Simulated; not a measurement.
# As2CaZn2, HSE06 with spin-orbit coupling: a self-consistent calculation at fixed positions

Program: an electronic-structure code (development build), plane waves with its own PAW datasets. The cell is strained, with displaced atoms. It was generated, and needn't be a real material.

## Input

Lengths are in Å, energies in eV and positions fractional. Keys for the starting density, mixing and convergence are left out.

```yaml
crystal:
  lattice:
    - [4.215823, -0.116634, -0.093463]
    - [-2.208919, 3.605647, 0.121032]
    - [-0.157418, 0.144504, 7.461765]
  atoms:
    - { symbol: As, position: [0.385993, 0.71227, 0.27595] }
    - { symbol: As, position: [0.656723, 0.329366, 0.777719] }
    - { symbol: Ca, position: [0.007031, 0.996992, 0.019895] }
    - { symbol: Zn, position: [0.383557, 0.733352, 0.66515] }
    - { symbol: Zn, position: [0.709731, 0.33353, 0.339398] }
kpoints:
  mp_grid: { grid: [3, 3, 1], shift: [0, 0, 0] }
magnetization:
  noncollinear: true
  spin_orbit: true
scf:
  occupations: { method: fermi_dirac }
hamiltonian:
  pseudopotentials: { kind: paw_fr }
  xc: hse06
basis:
  ecutwfc: 420
```

## Result

The hybrid ran on the mesh above. Its free energy and density were then corrected to a 5×5×3 mesh, by adding the change that a PBE run showed between the two meshes.

- Free energy: -18170.5632 eV per cell, -3634.1126 eV per atom (its zero depends on the PAW datasets)
- Valence electrons: 64
- k-points at the start of the run: 5
- Spin: spinor wavefunctions, with every site's spin moment under 0.01 μB

Electrons near each atom are the smooth valence density's integral over a sphere (radii in Å: As 1.40, Ca 1.40, Zn 1.40). The spheres may overlap, only waves up to 11 Å⁻¹ are summed, and the values aren't ionic charges.

| Atom | Electrons |
|---|---|
| As 1 | 14.29 |
| As 2 | 14.21 |
| Ca 3 | 8.39 |
| Zn 4 | 11.18 |
| Zn 5 | 11.32 |

Long-wave Fourier components of the smooth valence density, as its integral over the cell times exp(-iG·r), in electrons:

| h k l | d, Å | Re | Im |
|---|---|---|---|
| 0 0 1 | 7.452 | -2.74 | -0.88 |
| 0 0 2 | 3.726 | -23.9 | 6.22 |
| 1 -1 0 | 3.708 | -16.3 | 0.61 |
| 0 1 0 | 3.541 | -7.15 | 2.34 |
| 1 0 0 | 3.534 | -17.4 | 4.42 |
| 1 -1 -1 | 3.398 | 4.51 | -4.06 |
| 0 1 1 | 3.247 | 13.7 | -3.94 |
| 1 -1 1 | 3.247 | 18.9 | -3.80 |
| 1 0 -1 | 3.212 | 13.9 | 3.23 |
| 1 0 1 | 3.174 | 7.15 | -1.48 |
| 0 1 -1 | 3.152 | 2.66 | -3.18 |
| 1 -1 -2 | 2.706 | 7.16 | 4.07 |
| 0 1 2 | 2.618 | 25.8 | -7.88 |
| 1 0 -2 | 2.584 | 31.5 | -0.60 |

This state isn't known to be the ground state.
